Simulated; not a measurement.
# Rh2AuSi2, PBE: a self-consistent calculation at fixed positions

Program: an electronic-structure code (development build), plane waves with its own PAW datasets. The cell is a known structure type with other elements put in, then strained and with its atoms displaced. It was generated, and needn't be a real material.

## Input

Lengths are in Å, energies in eV and positions fractional. Keys for the starting density, mixing and convergence are left out.

```yaml
crystal:
  lattice:
    - [0.135242, 3.947225, 0.033255]
    - [3.933969, 0.135242, 0.051711]
    - [1.970879, 2.000251, -4.739384]
  atoms:
    - { symbol: Rh, position: [0.784199, 0.256317, 0.471653] }
    - { symbol: Rh, position: [0.240327, 0.731988, 0.529596] }
    - { symbol: Au, position: [0.993267, 0.990083, 0.018559] }
    - { symbol: Si, position: [0.427796, 0.37364, 0.219587] }
    - { symbol: Si, position: [0.64592, 0.602206, 0.754136] }
kpoints:
  mp_grid: { grid: [5, 5, 4], shift: [0.0, 0.0, 0.5] }
magnetization:
  spin_polarized: false
scf:
  occupations: { method: fermi_dirac }
  lower_state_search: "off"
hamiltonian:
  pseudopotentials: { kind: paw }
  xc: pbe
basis:
  ecutwfc: 420
```

## Result

- Free energy: -27228.4730 eV per cell, -5445.6946 eV per atom (its zero depends on the PAW datasets)
- Energy extrapolated to zero smearing: -27228.4375 eV per cell
- Valence electrons: 61
- k-points at the start of the run: 50
- Spin: not polarised

Electrons near each atom are the smooth valence density's integral over a sphere (radii in Å: Rh 1.40, Au 1.40, Si 1.40). The spheres may overlap, only waves up to 11 Å⁻¹ are summed, and the values aren't ionic charges.

| Atom | Electrons |
|---|---|
| Rh 1 | 16.70 |
| Rh 2 | 16.69 |
| Au 3 | 17.75 |
| Si 4 | 4.01 |
| Si 5 | 4.23 |

Long-wave Fourier components of the smooth valence density, as its integral over the cell times exp(-iG·r), in electrons:

| h k l | d, Å | Re | Im |
|---|---|---|---|
| 0 0 1 | 4.780 | -11.6 | -1.63 |
| 0 1 0 | 3.665 | 9.09 | 0.58 |
| 1 0 0 | 3.663 | 14.4 | 0.93 |
| 1 0 1 | 3.623 | 12.2 | -0.74 |
| 0 1 1 | 3.599 | 8.45 | -1.20 |
| 1 1 1 | 2.881 | -7.50 | 0.63 |
| 1 -1 0 | 2.691 | -7.26 | 1.50 |
| 0 1 -1 | 2.506 | 14.8 | 1.93 |
| 1 1 0 | 2.501 | 27.3 | 0.29 |
| 1 0 -1 | 2.497 | 4.50 | 1.78 |
| 1 0 2 | 2.459 | 6.00 | -1.54 |
| 0 1 2 | 2.444 | 14.8 | -1.35 |
| 1 1 2 | 2.435 | 26.6 | -2.02 |
| 0 0 2 | 2.390 | 24.1 | -2.40 |

This state isn't known to be the ground state.
